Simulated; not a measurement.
# FeO3Pr, PBE: a self-consistent calculation at fixed positions

Program: an electronic-structure code (development build), plane waves with its own PAW datasets. The cell is a known structure type with other elements put in, then strained and with its atoms displaced. It was generated, and needn't be a real material.

## Input

Lengths are in Å, energies in eV and positions fractional. Keys for the starting density, mixing and convergence are left out.

```yaml
crystal:
  lattice:
    - [3.78739, -0.012771, 0.002296]
    - [-0.012771, 3.824423, 0.016686]
    - [0.002296, 0.016686, 3.825431]
  atoms:
    - { symbol: Fe, position: [0.500757, 0.486097, 0.501168] }
    - { symbol: O, position: [0.523124, 0.494026, 0.004267] }
    - { symbol: O, position: [0.979376, 0.497814, 0.49565] }
    - { symbol: O, position: [0.499893, 0.019286, 0.492313] }
    - { symbol: Pr, position: [0.993067, 0.012179, 0.035719] }
kpoints:
  mp_grid: { grid: [5, 5, 5], shift: [0.5, 0.0, 0.5] }
magnetization:
  spin_polarized: false
scf:
  occupations: { method: fermi_dirac }
  lower_state_search: "off"
hamiltonian:
  pseudopotentials: { kind: paw }
  xc: pbe
basis:
  ecutwfc: 420
```

## Result

- Free energy: -13120.1613 eV per cell, -2624.0323 eV per atom (its zero depends on the PAW datasets)
- Energy extrapolated to zero smearing: -13119.9192 eV per cell
- Valence electrons: 47
- k-points at the start of the run: 63
- Spin: not polarised

Electrons near each atom are the smooth valence density's integral over a sphere (radii in Å: Fe 1.40, O 0.95, Pr 1.40). The spheres may overlap, only waves up to 11 Å⁻¹ are summed, and the values aren't ionic charges.

| Atom | Electrons |
|---|---|
| Fe 1 | 17.24 |
| O 2 | 5.70 |
| O 3 | 5.72 |
| O 4 | 5.72 |
| Pr 5 | 10.32 |

Long-wave Fourier components of the smooth valence density, as the integral over the cell of the density times exp(-iG·r), in electrons:

| h k l | d, Å | Re | Im |
|---|---|---|---|
| 0 0 1 | 3.825 | -10.5 | -2.11 |
| 0 1 0 | 3.824 | -10.3 | -2.56 |
| 1 0 0 | 3.787 | -10.3 | 1.77 |
| 0 1 1 | 2.716 | 11.1 | -0.15 |
| 1 -1 0 | 2.700 | 11.1 | -2.17 |
| 1 0 1 | 2.693 | 11.2 | -0.71 |
| 0 1 -1 | 2.693 | 11.2 | 2.10 |
| 1 0 -1 | 2.690 | 11.1 | 1.17 |
| 1 1 0 | 2.682 | 11.2 | 0.18 |
| 1 -1 -1 | 2.211 | 4.07 | 1.89 |
| 1 1 1 | 2.203 | 4.07 | -1.63 |
| 1 -1 1 | 2.200 | 4.10 | 0.96 |
| 1 1 -1 | 2.189 | 4.06 | -0.70 |
| 0 0 2 | 1.913 | 18.3 | -0.74 |

This state isn't known to be the ground state. Spin polarisation was switched off, and a magnetic state may lie much lower.
